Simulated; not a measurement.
# F6ErCs2Li, r2SCAN: a self-consistent calculation at fixed positions

Program: an electronic-structure code (development build), plane waves with its own PAW datasets. The cell is a known structure type with other elements put in, at an estimated volume. It was generated, and needn't be a real material.

## Input

Lengths are in Å, energies in eV and positions fractional. Keys for the starting density, mixing and convergence are left out.

```yaml
crystal:
  lattice:
    - [0.0, 4.43088071, 4.43088071]
    - [4.43088071, 0.0, 4.43088071]
    - [4.43088071, 4.43088071, 0.0]
  atoms:
    - { symbol: F, position: [0.75, 0.25, 0.25] }
    - { symbol: F, position: [0.25, 0.75, 0.25] }
    - { symbol: F, position: [0.25, 0.75, 0.75] }
    - { symbol: F, position: [0.75, 0.25, 0.75] }
    - { symbol: F, position: [0.25, 0.25, 0.75] }
    - { symbol: F, position: [0.75, 0.75, 0.25] }
    - { symbol: Er, position: [0.0, 0.0, 0.0] }
    - { symbol: Cs, position: [0.25, 0.25, 0.25] }
    - { symbol: Cs, position: [0.75, 0.75, 0.75] }
    - { symbol: Li, position: [0.5, 0.5, 0.5] }
kpoints:
  mp_grid: { grid: [4, 4, 4], shift: [0.0, 0.0, 0.0] }
magnetization:
  spin_polarized: true
scf:
  occupations: { method: cold, width: 0.0106 }
hamiltonian:
  pseudopotentials: { kind: paw }
  xc: r2scan
basis:
  ecutwfc: 500
```

## Result

- Free energy: -28553.3008 eV per cell, -2855.3301 eV per atom (its zero depends on the PAW datasets)
- Energy extrapolated to zero smearing: -28553.3008 eV per cell
- Valence electrons: 85
- k-points at the start of the run: 36 (the crystal's symmetry wasn't imposed)
- Spin: collinear
- Total spin moment of the cell: about 3.0 μB

Electrons near each atom are the smooth valence density's integral over a sphere (radii in Å: F 0.96, Er 1.40, Cs 1.40, Li 1.40). The spheres may overlap, only waves up to 11 Å⁻¹ are summed, and the values aren't ionic charges. The spin moments are the program's own, from other spheres that don't overlap.

| Atom | Electrons | Spin moment, μB |
|---|---|---|
| F 1 | 6.73 | 0.00 |
| F 2 | 6.73 | 0.00 |
| F 3 | 6.73 | 0.00 |
| F 4 | 6.73 | 0.00 |
| F 5 | 6.73 | 0.00 |
| F 6 | 6.73 | 0.00 |
| Er 7 | 19.88 | 2.96 |
| Cs 8 | 6.71 | 0.00 |
| Cs 9 | 6.71 | 0.00 |
| Li 10 | 2.64 | 0.00 |

Long-wave Fourier components of the smooth valence density, as its integral over the cell times exp(-iG·r), in electrons:

| h k l | d, Å | Re | Im |
|---|---|---|---|
| 0 0 1 | 5.116 | 15.9 | 0.00 |
| 0 1 0 | 5.116 | 15.9 | 0.00 |
| 1 0 0 | 5.116 | 15.9 | 0.00 |
| 1 1 1 | 5.116 | 15.9 | 0.00 |
| 0 1 1 | 4.431 | 21.9 | 0.00 |
| 1 0 1 | 4.431 | 21.9 | 0.00 |
| 1 1 0 | 4.431 | 21.9 | 0.00 |
| 0 1 -1 | 3.133 | 11.7 | 0.00 |
| 1 0 -1 | 3.133 | 11.7 | 0.00 |
| 1 1 2 | 3.133 | 11.7 | 0.00 |
| 1 2 1 | 3.133 | 11.7 | 0.00 |
| 1 -1 0 | 3.133 | 11.7 | 0.00 |
| 2 1 1 | 3.133 | 11.7 | 0.00 |
| 0 1 2 | 2.672 | 11.6 | 0.00 |

This state isn't known to be the ground state. An open f shell has many self-consistent states, and a run often ends in a higher one.
